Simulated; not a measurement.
# Co5Yb, PBE: a self-consistent calculation at fixed positions

Program: an electronic-structure code (development build), plane waves with its own PAW datasets. The cell is a known structure type with other elements put in, then strained and with its atoms displaced. It was generated, and needn't be a real material.

## Input

Lengths are in Å, energies in eV and positions fractional. Keys for the starting density, mixing and convergence are left out.

```yaml
crystal:
  lattice:
    - [5.093878, -0.179131, 0.051574]
    - [-2.702071, 4.358597, -0.114292]
    - [0.04249, -0.084197, 4.031949]
  atoms:
    - { symbol: Co, position: [0.498555, 0.012015, 0.500295] }
    - { symbol: Co, position: [0.498172, 0.501177, 0.489218] }
    - { symbol: Co, position: [0.012594, 0.513, 0.498538] }
    - { symbol: Co, position: [0.331253, 0.659729, 0.008294] }
    - { symbol: Co, position: [0.652139, 0.328113, 0.976005] }
    - { symbol: Yb, position: [0.995578, 0.003395, 0.995443] }
kpoints:
  mp_grid: { grid: [4, 4, 5], shift: [0.0, 0.5, 0.0] }
magnetization:
  spin_polarized: false
scf:
  occupations: { method: fermi_dirac }
  lower_state_search: "off"
hamiltonian:
  pseudopotentials: { kind: paw }
  xc: pbe
basis:
  ecutwfc: 420
```

## Result

- Free energy: -39424.6615 eV per cell, -6570.7769 eV per atom (its zero depends on the PAW datasets)
- Energy extrapolated to zero smearing: -39424.3356 eV per cell
- Valence electrons: 109
- k-points at the start of the run: 40
- Spin: not polarised

Electrons near each atom are the smooth valence density's integral over a sphere (radii in Å: Co 1.39, Yb 1.40). The spheres may overlap, only waves up to 11 Å⁻¹ are summed, and the values aren't ionic charges.

| Atom | Electrons |
|---|---|
| Co 1 | 16.84 |
| Co 2 | 16.76 |
| Co 3 | 16.80 |
| Co 4 | 16.75 |
| Co 5 | 16.75 |
| Yb 6 | 22.06 |

Long-wave Fourier components of the smooth valence density, as the integral over the cell of the density times exp(-iG·r), in electrons:

| h k l | d, Å | Re | Im |
|---|---|---|---|
| 1 -1 0 | 4.508 | -8.46 | -0.22 |
| 0 1 0 | 4.258 | -9.72 | -0.78 |
| 1 0 0 | 4.235 | -10.6 | -1.71 |
| 0 0 1 | 4.029 | 4.62 | 0.88 |
| 1 -1 1 | 3.062 | 19.9 | 0.79 |
| 0 1 -1 | 2.988 | 14.0 | -1.81 |
| 1 -1 -1 | 2.949 | 15.0 | 2.43 |
| 1 0 -1 | 2.926 | 17.5 | 0.49 |
| 1 0 1 | 2.912 | 13.2 | 1.30 |
| 0 1 1 | 2.869 | 18.1 | 0.03 |
| 1 -2 0 | 2.557 | 26.2 | -0.70 |
| 2 -1 0 | 2.542 | 25.8 | 4.24 |
| 1 1 0 | 2.407 | 25.1 | 4.64 |
| 2 -2 0 | 2.254 | 32.5 | 3.18 |

This state isn't known to be the ground state. Spin polarisation was switched off, and a magnetic state may lie much lower.
